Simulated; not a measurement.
# ClBi2O4Yb, PBE: a self-consistent calculation at fixed positions

Program: an electronic-structure code (development build), plane waves with its own PAW datasets. The cell matches entry 1526506 of the Crystallography Open Database, at 1.013 times its volume per atom.

## Input

Lengths are in Å, energies in eV and positions fractional. Keys for the starting density, mixing and convergence are left out.

```yaml
crystal:
  lattice:
    - [3.843742, 0.0, 0.0]
    - [0.0, 3.843742, 0.0]
    - [0.0, 0.0, 8.89451]
  atoms:
    - { symbol: Cl, position: [0.0, 0.0, 0.5] }
    - { symbol: Bi, position: [0.5, 0.5, 0.7194] }
    - { symbol: Bi, position: [0.5, 0.5, 0.2806] }
    - { symbol: O, position: [0.5, 0.0, 0.847] }
    - { symbol: O, position: [0.0, 0.5, 0.847] }
    - { symbol: O, position: [0.5, 0.0, 0.153] }
    - { symbol: O, position: [0.0, 0.5, 0.153] }
    - { symbol: Yb, position: [0.0, 0.0, 0.0] }
kpoints:
  mp_grid: { grid: [5, 5, 2], shift: [0.0, 0.0, 0.5] }
magnetization:
  spin_polarized: false
scf:
  occupations: { method: fermi_dirac }
  lower_state_search: "off"
hamiltonian:
  pseudopotentials: { kind: paw }
  xc: pbe
basis:
  ecutwfc: 420
```

## Result

- Free energy: -41941.9506 eV per cell, -5242.7438 eV per atom (its zero depends on the PAW datasets)
- Energy extrapolated to zero smearing: -41941.8223 eV per cell
- Valence electrons: 85
- k-points at the start of the run: 6
- Spin: not polarised

Electrons near each atom are the smooth valence density's integral over a sphere (radii in Å: Cl 1.28, Bi 1.40, O 0.95, Yb 1.40). The spheres may overlap, only waves up to 11 Å⁻¹ are summed, and the values aren't ionic charges.

| Atom | Electrons |
|---|---|
| Cl 1 | 6.20 |
| Bi 2 | 12.74 |
| Bi 3 | 12.74 |
| O 4 | 5.69 |
| O 5 | 5.69 |
| O 6 | 5.69 |
| O 7 | 5.69 |
| Yb 8 | 22.07 |

Long-wave Fourier components of the smooth valence density, as its integral over the cell times exp(-iG·r), in electrons:

| h k l | d, Å | Re | Im |
|---|---|---|---|
| 0 0 1 | 8.895 | 24.3 | 0.00 |
| 0 0 2 | 4.447 | -2.40 | 0.00 |
| 0 1 0 | 3.844 | 3.85 | 0.00 |
| 1 0 0 | 3.844 | 3.85 | 0.00 |
| 0 1 1 | 3.528 | 17.1 | 0.00 |
| 0 1 -1 | 3.528 | 17.1 | 0.00 |
| 1 0 1 | 3.528 | 17.1 | 0.00 |
| 1 0 -1 | 3.528 | 17.1 | 0.00 |
| 0 0 3 | 2.965 | 3.91 | 0.00 |
| 0 1 2 | 2.908 | 33.5 | 0.00 |
| 0 1 -2 | 2.908 | 33.5 | 0.00 |
| 1 0 2 | 2.908 | 33.5 | 0.00 |
| 1 0 -2 | 2.908 | 33.5 | 0.00 |
| 1 1 0 | 2.718 | 15.5 | 0.00 |

This state isn't known to be the ground state.
